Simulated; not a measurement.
# Si4Cu4Nb5, PBE: a self-consistent calculation at fixed positions

Program: an electronic-structure code (development build), plane waves with its own PAW datasets. The cell is strained, with displaced atoms. It was generated, and needn't be a real material.

## Input

Lengths are in Å, energies in eV and positions fractional. Keys for the starting density, mixing and convergence are left out.

```yaml
crystal:
  lattice:
    - [0.06123, -0.003883, 3.551085]
    - [5.012436, -4.998528, 1.867692]
    - [5.049937, 5.097259, -1.694382]
  atoms:
    - { symbol: Si, position: [0.25133, 0.186644, 0.682086] }
    - { symbol: Si, position: [0.39732, 0.307932, 0.199851] }
    - { symbol: Si, position: [0.781154, 0.800846, 0.304739] }
    - { symbol: Si, position: [0.582099, 0.690994, 0.816882] }
    - { symbol: Cu, position: [0.368641, 0.688458, 0.479811] }
    - { symbol: Cu, position: [0.091556, 0.508785, 0.671554] }
    - { symbol: Cu, position: [0.614242, 0.304241, 0.507946] }
    - { symbol: Cu, position: [0.931298, 0.471482, 0.322436] }
    - { symbol: Nb, position: [0.176019, 0.073809, 0.333993] }
    - { symbol: Nb, position: [0.218239, 0.681537, 0.059165] }
    - { symbol: Nb, position: [0.881596, 0.916717, 0.66739] }
    - { symbol: Nb, position: [0.799038, 0.332415, 0.927025] }
    - { symbol: Nb, position: [0.521593, 0.001199, 0.008385] }
kpoints:
  mp_grid: { grid: [5, 3, 3], shift: [0.0, 0.0, 0.5] }
magnetization:
  spin_polarized: false
scf:
  occupations: { method: fermi_dirac }
  lower_state_search: "off"
hamiltonian:
  pseudopotentials: { kind: paw }
  xc: pbe
basis:
  ecutwfc: 420
```

## Result

- Free energy: -51810.4064 eV per cell, -3985.4159 eV per atom (its zero depends on the PAW datasets)
- Energy extrapolated to zero smearing: -51810.3418 eV per cell
- Valence electrons: 157
- k-points at the start of the run: 23
- Spin: not polarised

Electrons near each atom are the smooth valence density's integral over a sphere (radii in Å: Si 1.40, Cu 1.40, Nb 1.40). The spheres may overlap, only waves up to 11 Å⁻¹ are summed, and the values aren't ionic charges.

| Atom | Electrons |
|---|---|
| Si 1 | 4.04 |
| Si 2 | 4.25 |
| Si 3 | 4.10 |
| Si 4 | 4.08 |
| Cu 5 | 19.13 |
| Cu 6 | 19.10 |
| Cu 7 | 19.26 |
| Cu 8 | 19.22 |
| Nb 9 | 11.57 |
| Nb 10 | 11.54 |
| Nb 11 | 11.47 |
| Nb 12 | 11.38 |
| Nb 13 | 11.56 |

Long-wave Fourier components of the smooth valence density, as its integral over the cell times exp(-iG·r), in electrons:

| h k l | d, Å | Re | Im |
|---|---|---|---|
| 0 0 1 | 7.194 | -31.4 | -1.56 |
| 0 1 0 | 7.054 | -27.4 | -1.45 |
| 0 1 -1 | 5.045 | 20.9 | 2.75 |
| 0 1 1 | 5.028 | 17.2 | 1.40 |
| 0 0 2 | 3.597 | 18.5 | 1.93 |
| 0 2 0 | 3.527 | 9.47 | 3.70 |
| 1 1 0 | 3.384 | 5.49 | 2.13 |
| 1 1 -1 | 3.351 | 8.08 | -4.13 |
| 1 0 0 | 3.346 | 7.93 | -4.19 |
| 1 0 -1 | 3.312 | 4.00 | 1.78 |
| 0 1 -2 | 3.209 | -6.68 | 3.00 |
| 0 1 2 | 3.200 | 13.3 | -0.29 |
| 0 2 -1 | 3.171 | 12.2 | -0.97 |
| 0 2 1 | 3.163 | -2.99 | 0.22 |

This state isn't known to be the ground state.
